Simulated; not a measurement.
# Ga12P11, r2SCAN: a self-consistent calculation at fixed positions

Program: an electronic-structure code (development build), plane waves with its own PAW datasets. The cell is a crystal's, with a point defect. It was generated, and needn't be a real material.

## Input

Lengths are in Å, energies in eV and positions fractional. Keys for the starting density, mixing and convergence are left out.

```yaml
crystal:
  lattice:
    - [0.0, 5.44275245, 5.44275245]
    - [5.44275245, 0.0, 5.44275245]
    - [8.16412868, 8.16412868, 0.0]
  atoms:
    - { symbol: Ga, position: [0.0, 0.0, 0.0] }
    - { symbol: Ga, position: [0.0, 0.0, 0.333333333] }
    - { symbol: Ga, position: [0.0, 0.0, 0.666666667] }
    - { symbol: Ga, position: [0.0, 0.5, 0.0] }
    - { symbol: Ga, position: [0.0, 0.5, 0.333333333] }
    - { symbol: Ga, position: [0.000181196, 0.499939601, 0.666626401], spin: 0.25 }
    - { symbol: Ga, position: [0.5, 0.0, 0.0] }
    - { symbol: Ga, position: [0.5, 0.0, 0.333333333] }
    - { symbol: Ga, position: [0.499939601, 0.000181196, 0.666626401], spin: 0.25 }
    - { symbol: Ga, position: [0.499939601, 0.499939601, 0.000120797], spin: 0.25 }
    - { symbol: Ga, position: [0.5, 0.5, 0.333333333] }
    - { symbol: Ga, position: [0.499939601, 0.499939601, 0.666626401], spin: 0.25 }
    - { symbol: P, position: [0.125, 0.125, 0.083333333] }
    - { symbol: P, position: [0.125, 0.125, 0.416666667] }
    - { symbol: P, position: [0.125, 0.125, 0.75] }
    - { symbol: P, position: [0.125, 0.625, 0.083333333] }
    - { symbol: P, position: [0.125, 0.625, 0.416666667] }
    - { symbol: P, position: [0.125, 0.625, 0.75] }
    - { symbol: P, position: [0.625, 0.125, 0.083333333] }
    - { symbol: P, position: [0.625, 0.125, 0.416666667] }
    - { symbol: P, position: [0.625, 0.125, 0.75] }
    - { symbol: P, position: [0.625, 0.625, 0.083333333] }
    - { symbol: P, position: [0.625, 0.625, 0.416666667] }
kpoints:
  mp_grid: { grid: [3, 3, 2], shift: [0.0, 0.0, 0.5] }
magnetization:
  spin_polarized: true
scf:
  occupations: { method: fermi_dirac, width: 0.06 }
hamiltonian:
  pseudopotentials: { kind: paw }
  xc: r2scan
basis:
  ecutwfc: 500
total_charge: 2
```

## Result

- Free energy: -53856.4683 eV per cell, -2341.5856 eV per atom (its zero depends on the PAW datasets)
- Energy extrapolated to zero smearing: -53856.4480 eV per cell
- Valence electrons: 209
- k-points at the start of the run: 6
- Spin: collinear, with every site's spin moment under 0.01 μB

Electrons near each atom are the smooth valence density's integral over a sphere (radii in Å: Ga 1.40, P 1.39). The spheres may overlap, only waves up to 11 Å⁻¹ are summed, and the values aren't ionic charges.

| Atom | Electrons |
|---|---|
| Ga 1 | 12.24 |
| Ga 2 | 12.24 |
| Ga 3 | 12.25 |
| Ga 4 | 12.24 |
| Ga 5 | 12.24 |
| Ga 6 | 12.00 |
| Ga 7 | 12.24 |
| Ga 8 | 12.24 |
| Ga 9 | 12.00 |
| Ga 10 | 11.99 |
| Ga 11 | 12.22 |
| Ga 12 | 12.00 |
| P 13 | 4.63 |
| P 14 | 4.63 |
| P 15 | 4.62 |
| P 16 | 4.62 |
| P 17 | 4.62 |
| P 18 | 4.61 |
| P 19 | 4.62 |
| P 20 | 4.62 |
| P 21 | 4.61 |
| P 22 | 4.61 |
| P 23 | 4.61 |

Long-wave Fourier components of the smooth valence density, as its integral over the cell times exp(-iG·r), in electrons:

| h k l | d, Å | Re | Im |
|---|---|---|---|
| 0 0 1 | 9.427 | 0.00 | -4.62 |
| 1 1 1 | 6.666 | -4.21 | 0.01 |
| 0 1 1 | 6.285 | 2.88 | 2.87 |
| 1 0 1 | 6.285 | 2.88 | 2.87 |
| 0 1 0 | 6.285 | 2.99 | -2.94 |
| 1 0 0 | 6.285 | 2.99 | -2.94 |
| 1 1 2 | 5.443 | -0.05 | -3.83 |
| 1 1 0 | 5.443 | -0.01 | 3.79 |
| 0 0 2 | 4.714 | 3.52 | 0.07 |
| 0 1 2 | 4.573 | -2.35 | 2.36 |
| 1 0 2 | 4.573 | -2.35 | 2.36 |
| 0 1 -1 | 4.573 | -2.33 | -2.37 |
| 1 0 -1 | 4.573 | -2.33 | -2.37 |
| 1 1 3 | 3.849 | 2.75 | -0.01 |

This state isn't known to be the ground state.
